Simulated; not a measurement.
# Rh2YSi2, r2SCAN: a self-consistent calculation at fixed positions

Program: an electronic-structure code (development build), plane waves with its own PAW datasets. The cell is disordered. It was generated, and needn't be a real material.

## Input

Lengths are in Å, energies in eV and positions fractional. Keys for the starting density, mixing and convergence are left out.

```yaml
crystal:
  lattice:
    - [4.231914, -0.884418, -0.116464]
    - [0.100881, 4.818658, -0.33263]
    - [0.493822, -0.669522, 4.379006]
  atoms:
    - { symbol: Rh, position: [0.8175, 0.842634, 0.185733] }
    - { symbol: Rh, position: [0.46163, 0.858701, 0.704716] }
    - { symbol: "Y", position: [0.140003, 0.348719, 0.973632] }
    - { symbol: Si, position: [0.944421, 0.599796, 0.56359] }
    - { symbol: Si, position: [0.490075, 0.326327, 0.42723] }
kpoints:
  mp_grid: { grid: [4, 4, 4], shift: [0.0, 0.0, 0.5] }
magnetization:
  spin_polarized: false
scf:
  occupations: { method: cold, width: 0.0565 }
  lower_state_search: "off"
hamiltonian:
  pseudopotentials: { kind: paw }
  xc: r2scan
basis:
  ecutwfc: 500
```

## Result

- Free energy: -17969.1945 eV per cell, -3593.8389 eV per atom (its zero depends on the PAW datasets)
- Energy extrapolated to zero smearing: -17969.1946 eV per cell
- Valence electrons: 53
- k-points at the start of the run: 32
- Spin: not polarised

Electrons near each atom are the smooth valence density's integral over a sphere (radii in Å: Rh 1.40, Y 1.40, Si 1.40). The spheres may overlap, only waves up to 11 Å⁻¹ are summed, and the values aren't ionic charges.

| Atom | Electrons |
|---|---|
| Rh 1 | 16.25 |
| Rh 2 | 16.32 |
| Y 3 | 9.08 |
| Si 4 | 3.79 |
| Si 5 | 3.49 |

Long-wave Fourier components of the smooth valence density, as its integral over the cell times exp(-iG·r), in electrons:

| h k l | d, Å | Re | Im |
|---|---|---|---|
| 0 1 0 | 4.655 | 8.90 | 15.4 |
| 0 0 1 | 4.340 | 4.84 | 1.60 |
| 1 0 0 | 4.240 | -2.98 | 3.97 |
| 0 1 -1 | 3.546 | -1.41 | -3.65 |
| 1 -1 0 | 3.424 | 3.72 | 12.2 |
| 1 0 1 | 3.156 | 20.8 | -12.9 |
| 1 -1 1 | 3.010 | 2.38 | -12.8 |
| 1 0 -1 | 2.923 | -3.94 | 12.8 |
| 1 1 0 | 2.909 | -15.6 | 0.14 |
| 0 1 1 | 2.900 | -1.03 | -2.20 |
| 1 1 -1 | 2.501 | -19.6 | 4.67 |
| 1 -1 -1 | 2.451 | 10.9 | 18.3 |
| 1 1 1 | 2.340 | 9.39 | 4.23 |
| 0 2 0 | 2.328 | -6.28 | 19.1 |

This state isn't known to be the ground state.
